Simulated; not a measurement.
# Mn2Br6Rb2, PBE: a self-consistent calculation at fixed positions

Program: an electronic-structure code (development build), plane waves with its own PAW datasets. The cell is a slab in vacuum. It was generated, and needn't be a real material.

## Input

Lengths are in Å, energies in eV and positions fractional. Keys for the starting density, mixing and convergence are left out.

```yaml
crystal:
  lattice:
    - [7.687836, 0.0, 0.0]
    - [3.812492, 6.656522, 0.0]
    - [0.0, 0.0, 18.418228]
  atoms:
    - { symbol: Mn, position: [0.99247, 0.996739, 0.040152] }
    - { symbol: Mn, position: [0.993674, 0.987998, 0.224441] }
    - { symbol: Br, position: [0.155553, 0.160922, 0.126239] }
    - { symbol: Br, position: [0.861511, 0.298288, 0.308759] }
    - { symbol: Br, position: [0.69864, 0.141182, 0.128567] }
    - { symbol: Br, position: [0.851894, 0.835421, 0.313787] }
    - { symbol: Br, position: [0.171757, 0.677924, 0.134166] }
    - { symbol: Br, position: [0.316139, 0.830117, 0.311821] }
    - { symbol: Rb, position: [0.33088, 0.335072, 0.311216] }
    - { symbol: Rb, position: [0.673176, 0.671965, 0.134273] }
kpoints:
  mp_grid: { grid: [3, 3, 1], shift: [0.5, 0.0, 0.0] }
magnetization:
  spin_polarized: false
scf:
  occupations: { method: fermi_dirac }
  lower_state_search: "off"
hamiltonian:
  pseudopotentials: { kind: paw }
  xc: pbe
basis:
  ecutwfc: 420
```

## Result

- Free energy: -31034.9197 eV per cell, -3103.4920 eV per atom (its zero depends on the PAW datasets)
- Energy extrapolated to zero smearing: -31034.5615 eV per cell
- Valence electrons: 90
- k-points at the start of the run: 5
- Spin: not polarised

Electrons near each atom are the smooth valence density's integral over a sphere (radii in Å: Mn 1.40, Br 1.40, Rb 1.40). The spheres may overlap, only waves up to 11 Å⁻¹ are summed, and the values aren't ionic charges.

| Atom | Electrons |
|---|---|
| Mn 1 | 13.91 |
| Mn 2 | 14.02 |
| Br 3 | 6.01 |
| Br 4 | 6.01 |
| Br 5 | 6.05 |
| Br 6 | 6.01 |
| Br 7 | 6.03 |
| Br 8 | 6.00 |
| Rb 9 | 7.42 |
| Rb 10 | 7.42 |

Long-wave Fourier components of the smooth valence density, as its integral over the cell times exp(-iG·r), in electrons:

| h k l | d, Å | Re | Im |
|---|---|---|---|
| 0 0 1 | 18.418 | 25.4 | -67.1 |
| 0 0 2 | 9.209 | -22.9 | -19.5 |
| 1 0 0 | 6.671 | 29.6 | 0.62 |
| 0 1 0 | 6.657 | 28.5 | 1.88 |
| 1 1 0 | 6.644 | 28.1 | 2.79 |
| 1 0 1 | 6.272 | 15.2 | -15.9 |
| 1 0 -1 | 6.272 | 15.3 | 21.3 |
| 0 1 1 | 6.260 | 17.1 | -15.6 |
| 0 1 -1 | 6.260 | 14.2 | 19.3 |
| 1 1 1 | 6.250 | 17.2 | -18.3 |
| 1 1 -1 | 6.250 | 12.6 | 16.8 |
| 0 0 3 | 6.139 | 6.88 | -2.75 |
| 1 0 2 | 5.402 | 2.09 | -9.05 |
| 1 0 -2 | 5.402 | -5.62 | 11.6 |

This state isn't known to be the ground state.
